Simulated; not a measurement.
# NaMg2Rh, r2SCAN: a self-consistent calculation at fixed positions

Program: an electronic-structure code (development build), plane waves with its own PAW datasets. The cell is a known structure type with other elements put in, then strained and with its atoms displaced. It was generated, and needn't be a real material.

## Input

Lengths are in Å, energies in eV and positions fractional. Keys for the starting density, mixing and convergence are left out.

```yaml
crystal:
  lattice:
    - [3.487653, 0.018567, -0.008266]
    - [-1.727747, 3.008838, -0.001052]
    - [-0.024534, -2.022082, 5.868738]
  atoms:
    - { symbol: Na, position: [0.958715, 0.938408, 0.97955] }
    - { symbol: Mg, position: [0.151424, 0.443091, 0.694129] }
    - { symbol: Mg, position: [0.760026, 0.505798, 0.274635] }
    - { symbol: Rh, position: [0.466191, 0.998976, 0.504491] }
kpoints:
  mp_grid: { grid: [6, 6, 3], shift: [0.5, 0.0, 0.0] }
magnetization:
  spin_polarized: false
scf:
  occupations: { method: gaussian, width: 0.0251 }
  lower_state_search: "off"
hamiltonian:
  pseudopotentials: { kind: paw }
  xc: r2scan
basis:
  ecutwfc: 500
```

## Result

- Free energy: -11754.1818 eV per cell, -2938.5455 eV per atom (its zero depends on the PAW datasets)
- Energy extrapolated to zero smearing: -11754.1813 eV per cell
- Valence electrons: 46
- k-points at the start of the run: 54
- Spin: not polarised

Electrons near each atom are the smooth valence density's integral over a sphere (radii in Å: Na 1.40, Mg 1.40, Rh 1.40). The spheres may overlap, only waves up to 11 Å⁻¹ are summed, and the values aren't ionic charges.

| Atom | Electrons |
|---|---|
| Na 1 | 8.60 |
| Mg 2 | 9.78 |
| Mg 3 | 9.44 |
| Rh 4 | 16.68 |

Long-wave Fourier components of the smooth valence density, as its integral over the cell times exp(-iG·r), in electrons:

| h k l | d, Å | Re | Im |
|---|---|---|---|
| 0 0 1 | 5.865 | -11.5 | 1.04 |
| 1 0 0 | 2.987 | 0.39 | 0.72 |
| 0 1 -1 | 2.976 | -3.60 | 1.36 |
| 1 -1 0 | 2.964 | -5.99 | -3.27 |
| 0 0 2 | 2.933 | 4.84 | -1.33 |
| 1 0 -1 | 2.873 | 2.95 | 0.85 |
| 0 1 0 | 2.852 | 2.96 | 0.32 |
| 1 -1 1 | 2.842 | 4.18 | -0.89 |
| 0 1 -2 | 2.493 | 27.2 | 0.90 |
| 1 0 1 | 2.491 | 24.3 | 7.83 |
| 1 -1 -1 | 2.485 | 27.3 | 0.78 |
| 1 0 -2 | 2.304 | 0.11 | -1.98 |
| 0 1 1 | 2.287 | 2.28 | 4.45 |
| 1 -1 2 | 2.283 | 4.98 | 1.90 |

This state isn't known to be the ground state.
